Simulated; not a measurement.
# Co2Ge2, HSE06: a self-consistent calculation at fixed positions

Program: an electronic-structure code (development build), plane waves with its own PAW datasets. The cell is a known structure type with other elements put in, at an estimated volume. It was generated, and needn't be a real material.

## Input

Lengths are in Å, energies in eV and positions fractional. Keys for the starting density, mixing and convergence are left out.

```yaml
crystal:
  lattice:
    - [1.84769331, 3.20029696, 0.0]
    - [-1.84769331, 3.20029696, 0.0]
    - [0.0, 0.0, 4.89359938]
  atoms:
    - { symbol: Co, position: [0.0, 0.0, 0.0], spin: 3.0 }
    - { symbol: Co, position: [0.0, 0.0, 0.5], spin: 3.0 }
    - { symbol: Ge, position: [0.33333, 0.33334, 0.25] }
    - { symbol: Ge, position: [0.66666, 0.66667, 0.75] }
kpoints:
  mp_grid: { grid: [6, 6, 4], shift: [0, 0, 0] }
magnetization:
  spin_polarized: true
scf:
  occupations: { method: fermi_dirac }
hamiltonian:
  pseudopotentials: { kind: paw }
  xc: hse06
basis:
  ecutwfc: 420
```

## Result

- Free energy: -18839.8541 eV per cell, -4709.9635 eV per atom (its zero depends on the PAW datasets)
- Energy extrapolated to zero smearing: -18839.8355 eV per cell
- Valence electrons: 62
- k-points at the start of the run: 21
- Spin: collinear
- Total spin moment of the cell: about 2.6 μB

Electrons near each atom are the smooth valence density's integral over a sphere (radii in Å: Co 1.39, Ge 1.40). The spheres may overlap, only waves up to 11 Å⁻¹ are summed, and the values aren't ionic charges. The spin moments are the program's own, from other spheres that don't overlap.

| Atom | Electrons | Spin moment, μB |
|---|---|---|
| Co 1 | 16.98 | 1.55 |
| Co 2 | 16.98 | 1.55 |
| Ge 3 | 13.12 | -0.11 |
| Ge 4 | 13.12 | -0.11 |

Long-wave Fourier components of the smooth valence density, as the integral over the cell of the density times exp(-iG·r), in electrons:

| h k l | d, Å | Re | Im |
|---|---|---|---|
| 1 0 0 | 3.200 | 16.0 | 0.00 |
| 1 1 0 | 3.200 | 16.0 | 0.00 |
| 0 1 0 | 3.200 | 16.0 | 0.00 |
| 1 0 1 | 2.678 | -15.6 | 0.00 |
| 1 0 -1 | 2.678 | 15.6 | 0.00 |
| 1 1 1 | 2.678 | 15.6 | 0.00 |
| 1 1 -1 | 2.678 | -15.6 | 0.00 |
| 0 1 1 | 2.678 | -15.5 | 0.00 |
| 0 1 -1 | 2.678 | 15.5 | 0.00 |
| 0 0 2 | 2.447 | 5.26 | 0.00 |
| 0 1 2 | 1.944 | 25.7 | 0.00 |
| 0 1 -2 | 1.944 | 25.7 | 0.00 |
| 1 0 2 | 1.944 | 25.8 | 0.00 |
| 1 0 -2 | 1.944 | 25.8 | 0.00 |

This state isn't known to be the ground state.
